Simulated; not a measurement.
# BaF6Cr, PBEsol with spin-orbit coupling: a self-consistent calculation at fixed positions

Program: an electronic-structure code (development build), plane waves with its own PAW datasets. The cell is strained, with displaced atoms. It was generated, and needn't be a real material.

## Input

Lengths are in Å, energies in eV and positions fractional. Keys for the starting density, mixing and convergence are left out.

```yaml
crystal:
  lattice:
    - [3.709291, 2.131374, 2.403583]
    - [-3.704695, 2.134419, 2.393797]
    - [0.004935, -4.267515, 2.400221]
  atoms:
    - { symbol: Ba, position: [0.491342, 0.510307, 0.504407] }
    - { symbol: F, position: [0.265421, 0.90278, 0.25605] }
    - { symbol: F, position: [0.249601, 0.264262, 0.896964] }
    - { symbol: F, position: [0.896736, 0.252218, 0.269652] }
    - { symbol: F, position: [0.740918, 0.106861, 0.744905] }
    - { symbol: F, position: [0.114909, 0.751391, 0.730802] }
    - { symbol: F, position: [0.742295, 0.740282, 0.094033] }
    - { symbol: Cr, position: [0.993467, 0.986726, 0.005003], spin: 3, spin_axis: [0.75592, 0.43435, 0.48983] }
kpoints:
  mp_grid: { grid: [4, 4, 4], shift: [0.5, 0.0, 0.5] }
magnetization:
  noncollinear: true
  spin_orbit: true
scf:
  occupations: { method: fermi_dirac }
hamiltonian:
  pseudopotentials: { kind: paw_fr }
  xc: pbesol
basis:
  ecutwfc: 420
```

## Result

- Free energy: -14026.8115 eV per cell, -1753.3514 eV per atom (its zero depends on the PAW datasets)
- Energy extrapolated to zero smearing: -14026.7318 eV per cell
- Valence electrons: 66
- k-points at the start of the run: 64
- Spin: spinor wavefunctions
- Total spin moment of the cell: about (0.4, 1.2, 1.6) μB

Electrons near each atom are the smooth valence density's integral over a sphere (radii in Å: Ba 1.40, F 0.96, Cr 1.40). The spheres may overlap, only waves up to 11 Å⁻¹ are summed, and the values aren't ionic charges. The spin moments are the program's own, under a smooth weight round each atom that overlaps its neighbours', so an atom can show some of a neighbour's spin and they needn't add up to the total.

| Atom | Electrons | Spin moment (x, y, z), μB |
|---|---|---|
| Ba 1 | 7.29 | 0.00, 0.00, 0.00 |
| F 2 | 6.70 | 0.03, 0.09, 0.12 |
| F 3 | 6.68 | 0.02, 0.06, 0.08 |
| F 4 | 6.69 | 0.03, 0.08, 0.10 |
| F 5 | 6.68 | 0.03, 0.07, 0.10 |
| F 6 | 6.69 | 0.03, 0.08, 0.11 |
| F 7 | 6.73 | 0.04, 0.12, 0.16 |
| Cr 8 | 15.16 | 0.37, 1.04, 1.37 |

Long-wave Fourier components of the smooth valence density, as its integral over the cell times exp(-iG·r), in electrons:

| h k l | d, Å | Re | Im |
|---|---|---|---|
| 1 0 0 | 4.793 | 13.9 | -0.26 |
| 0 1 0 | 4.784 | 14.5 | 0.97 |
| 0 0 1 | 4.784 | 13.7 | 0.16 |
| 1 -1 0 | 3.707 | 11.3 | 0.73 |
| 0 1 -1 | 3.700 | 11.6 | 1.36 |
| 1 0 -1 | 3.697 | 11.0 | 1.22 |
| 1 0 1 | 3.142 | 14.2 | 0.52 |
| 1 1 0 | 3.136 | 14.9 | 0.38 |
| 0 1 1 | 3.136 | 14.1 | 0.13 |
| 1 -1 1 | 2.934 | 15.3 | -0.69 |
| 1 -1 -1 | 2.927 | 15.7 | -0.20 |
| 1 1 -1 | 2.924 | 13.8 | 0.76 |
| 1 1 1 | 2.399 | -18.6 | 1.31 |
| 2 0 0 | 2.397 | -7.04 | 0.61 |

This state isn't known to be the ground state.
